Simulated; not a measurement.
# Y3Ge6Rh6, r2SCAN: a self-consistent calculation at fixed positions

Program: an electronic-structure code (development build), plane waves with its own PAW datasets. The cell is a slab in vacuum. It was generated, and needn't be a real material.

## Input

Lengths are in Å, energies in eV and positions fractional. Keys for the starting density, mixing and convergence are left out.

```yaml
crystal:
  lattice:
    - [4.368193, 0.0, 0.0]
    - [2.388353, -5.69841, 0.0]
    - [0.0, 0.0, 27.23668668]
  atoms:
    - { symbol: "Y", position: [0.972027, 0.037508, 0.31207908] }
    - { symbol: "Y", position: [0.803102, 0.335528, 0.44909995] }
    - { symbol: "Y", position: [0.624391, 0.631342, 0.58610758] }
    - { symbol: Ge, position: [0.284847, 0.403522, 0.3643554] }
    - { symbol: Ge, position: [0.11092, 0.695359, 0.5000309] }
    - { symbol: Ge, position: [0.925905, 0.993977, 0.6372248] }
    - { symbol: Ge, position: [0.487166, 0.984289, 0.39741421] }
    - { symbol: Ge, position: [0.316416, 0.288176, 0.53444568] }
    - { symbol: Ge, position: [0.147938, 0.576147, 0.67146744] }
    - { symbol: Rh, position: [0.698631, 0.611329, 0.34716213] }
    - { symbol: Rh, position: [0.503368, 0.912065, 0.48385549] }
    - { symbol: Rh, position: [0.316629, 0.219398, 0.62023987] }
    - { symbol: Rh, position: [0.102292, 0.757864, 0.4147708] }
    - { symbol: Rh, position: [0.913248, 0.059697, 0.55008435] }
    - { symbol: Rh, position: [0.742595, 0.359819, 0.68792093] }
kpoints:
  mp_grid: { grid: [5, 3, 1], shift: [0.0, 0.0, 0.0] }
magnetization:
  spin_polarized: false
scf:
  occupations: { method: fermi_dirac }
  lower_state_search: "off"
hamiltonian:
  pseudopotentials: { kind: paw }
  xc: r2scan
efield:
  axis: 3
  dipole_correction: true
basis:
  ecutwfc: 500
```

## Result

- Free energy: -75895.4502 eV per cell, -5059.6967 eV per atom (its zero depends on the PAW datasets)
- Energy extrapolated to zero smearing: -75895.2825 eV per cell
- Valence electrons: 219
- k-points at the start of the run: 8
- Spin: not polarised

Electrons near each atom are the smooth valence density's integral over a sphere (radii in Å: Y 1.40, Ge 1.40, Rh 1.40). The spheres may overlap, only waves up to 11 Å⁻¹ are summed, and the values aren't ionic charges.

| Atom | Electrons |
|---|---|
| Y 1 | 8.63 |
| Y 2 | 8.72 |
| Y 3 | 8.71 |
| Ge 4 | 13.15 |
| Ge 5 | 13.36 |
| Ge 6 | 13.16 |
| Ge 7 | 13.25 |
| Ge 8 | 13.32 |
| Ge 9 | 13.03 |
| Rh 10 | 16.20 |
| Rh 11 | 16.38 |
| Rh 12 | 16.34 |
| Rh 13 | 16.40 |
| Rh 14 | 16.37 |
| Rh 15 | 16.12 |

Long-wave Fourier components of the smooth valence density, as its integral over the cell times exp(-iG·r), in electrons:

| h k l | d, Å | Re | Im |
|---|---|---|---|
| 0 0 1 | 27.237 | -163 | 7.39 |
| 0 0 2 | 13.618 | 45.5 | -4.01 |
| 0 0 3 | 9.079 | 37.0 | -6.37 |
| 0 0 4 | 6.809 | -38.3 | 9.36 |
| 0 1 0 | 5.698 | 3.48 | -2.21 |
| 0 1 1 | 5.578 | 12.4 | -7.12 |
| 0 1 -1 | 5.578 | -34.9 | 1.62 |
| 0 0 5 | 5.447 | -6.07 | 1.94 |
| 0 1 2 | 5.257 | -6.97 | 7.53 |
| 0 1 -2 | 5.257 | 56.1 | 14.9 |
| 0 1 3 | 4.827 | -2.01 | 2.57 |
| 0 1 -3 | 4.827 | -48.6 | -27.7 |
| 0 0 6 | 4.539 | 35.1 | -17.5 |
| 0 1 4 | 4.370 | -3.66 | -4.87 |

This state isn't known to be the ground state.
